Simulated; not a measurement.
# PPr, PBE: a self-consistent calculation at fixed positions

Program: an electronic-structure code (development build), plane waves with its own PAW datasets. The cell matches entry 1538136 of the Crystallography Open Database, at 1.014 times its volume per atom.

## Input

Lengths are in Å, energies in eV and positions fractional. Keys for the starting density, mixing and convergence are left out.

```yaml
crystal:
  lattice:
    - [0.0, 2.953745, 2.953745]
    - [2.953745, 0.0, 2.953745]
    - [2.953745, 2.953745, 0.0]
  atoms:
    - { symbol: P, position: [0.0, 0.0, 0.0] }
    - { symbol: Pr, position: [0.5, 0.5, 0.5] }
kpoints:
  mp_grid: { grid: [5, 5, 5], shift: [0.0, 0.0, 0.0] }
magnetization:
  spin_polarized: false
scf:
  occupations: { method: cold, width: 0.02 }
  lower_state_search: "off"
hamiltonian:
  pseudopotentials: { kind: paw }
  xc: pbe
basis:
  ecutwfc: 420
```

## Result

- Free energy: -7692.5346 eV per cell, -3846.2673 eV per atom (its zero depends on the PAW datasets)
- Energy extrapolated to zero smearing: -7692.5350 eV per cell
- Valence electrons: 18
- k-points at the start of the run: 10
- Spin: not polarised

Electrons near each atom are the smooth valence density's integral over a sphere (radii in Å: P 1.39, Pr 1.40). The spheres may overlap, only waves up to 11 Å⁻¹ are summed, and the values aren't ionic charges.

| Atom | Electrons |
|---|---|
| P 1 | 4.51 |
| Pr 2 | 10.36 |

Long-wave Fourier components of the smooth valence density, as its integral over the cell times exp(-iG·r), in electrons:

| h k l | d, Å | Re | Im |
|---|---|---|---|
| 0 0 1 | 3.411 | -4.21 | 0.00 |
| 0 1 0 | 3.411 | -4.21 | 0.00 |
| 1 0 0 | 3.411 | -4.21 | 0.00 |
| 1 1 1 | 3.411 | -4.21 | 0.00 |
| 0 1 1 | 2.954 | 7.15 | 0.00 |
| 1 0 1 | 2.954 | 7.15 | 0.00 |
| 1 1 0 | 2.954 | 7.15 | 0.00 |
| 0 1 -1 | 2.089 | 3.14 | 0.00 |
| 1 0 -1 | 2.089 | 3.14 | 0.00 |
| 1 1 2 | 2.089 | 3.14 | 0.00 |
| 1 2 1 | 2.089 | 3.14 | 0.00 |
| 1 -1 0 | 2.089 | 3.14 | 0.00 |
| 2 1 1 | 2.089 | 3.14 | 0.00 |
| 0 1 2 | 1.781 | -1.60 | 0.00 |

This state isn't known to be the ground state.
